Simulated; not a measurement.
# Mn2I4, PBE: a self-consistent calculation at fixed positions

Program: an electronic-structure code (development build), plane waves with its own PAW datasets. The cell is disordered. It was generated, and needn't be a real material.

## Input

Lengths are in Å, energies in eV and positions fractional. Keys for the starting density, mixing and convergence are left out.

```yaml
crystal:
  lattice:
    - [6.234432, 0.60957, 0.558688]
    - [0.862481, 5.644455, -0.022234]
    - [0.242166, 0.381483, 6.645333]
  atoms:
    - { symbol: Mn, position: [0.920266, 0.110554, 0.869094] }
    - { symbol: Mn, position: [0.888455, 0.613837, 0.171845] }
    - { symbol: I, position: [0.162812, 0.515419, 0.586389] }
    - { symbol: I, position: [0.23175, 0.050338, 0.260255] }
    - { symbol: I, position: [0.433364, 0.532692, 0.991954] }
    - { symbol: I, position: [0.681842, 0.163862, 0.432199] }
kpoints:
  mp_grid: { grid: [3, 3, 3], shift: [0.5, 0.5, 0.0] }
magnetization:
  spin_polarized: false
scf:
  occupations: { method: fermi_dirac }
  lower_state_search: "off"
hamiltonian:
  pseudopotentials: { kind: paw }
  xc: pbe
basis:
  ecutwfc: 420
```

## Result

- Free energy: -37839.4668 eV per cell, -6306.5778 eV per atom (its zero depends on the PAW datasets)
- Energy extrapolated to zero smearing: -37839.0443 eV per cell
- Valence electrons: 98
- k-points at the start of the run: 14
- Spin: not polarised

Electrons near each atom are the smooth valence density's integral over a sphere (radii in Å: Mn 1.40, I 1.40). The spheres may overlap, only waves up to 11 Å⁻¹ are summed, and the values aren't ionic charges.

| Atom | Electrons |
|---|---|
| Mn 1 | 13.60 |
| Mn 2 | 13.61 |
| I 3 | 14.96 |
| I 4 | 14.97 |
| I 5 | 14.97 |
| I 6 | 14.96 |

Long-wave Fourier components of the smooth valence density, as its integral over the cell times exp(-iG·r), in electrons:

| h k l | d, Å | Re | Im |
|---|---|---|---|
| 0 0 1 | 6.601 | 3.19 | -14.7 |
| 1 0 0 | 6.053 | 11.8 | -4.65 |
| 0 1 0 | 5.534 | -7.12 | -12.2 |
| 1 0 1 | 4.754 | -0.70 | 5.35 |
| 1 1 0 | 4.682 | 11.9 | 10.6 |
| 0 1 1 | 4.299 | -3.02 | 3.00 |
| 1 0 -1 | 4.217 | -1.66 | -1.11 |
| 0 1 -1 | 4.185 | -9.65 | 17.3 |
| 1 1 1 | 4.047 | 0.88 | -0.67 |
| 1 -1 0 | 3.669 | -1.86 | 6.23 |
| 1 1 -1 | 3.626 | 23.2 | -31.6 |
| 0 0 2 | 3.301 | 5.53 | 2.76 |
| 1 -1 1 | 3.284 | -5.14 | 1.57 |
| 1 -1 -1 | 3.135 | 55.0 | -1.13 |

This state isn't known to be the ground state.
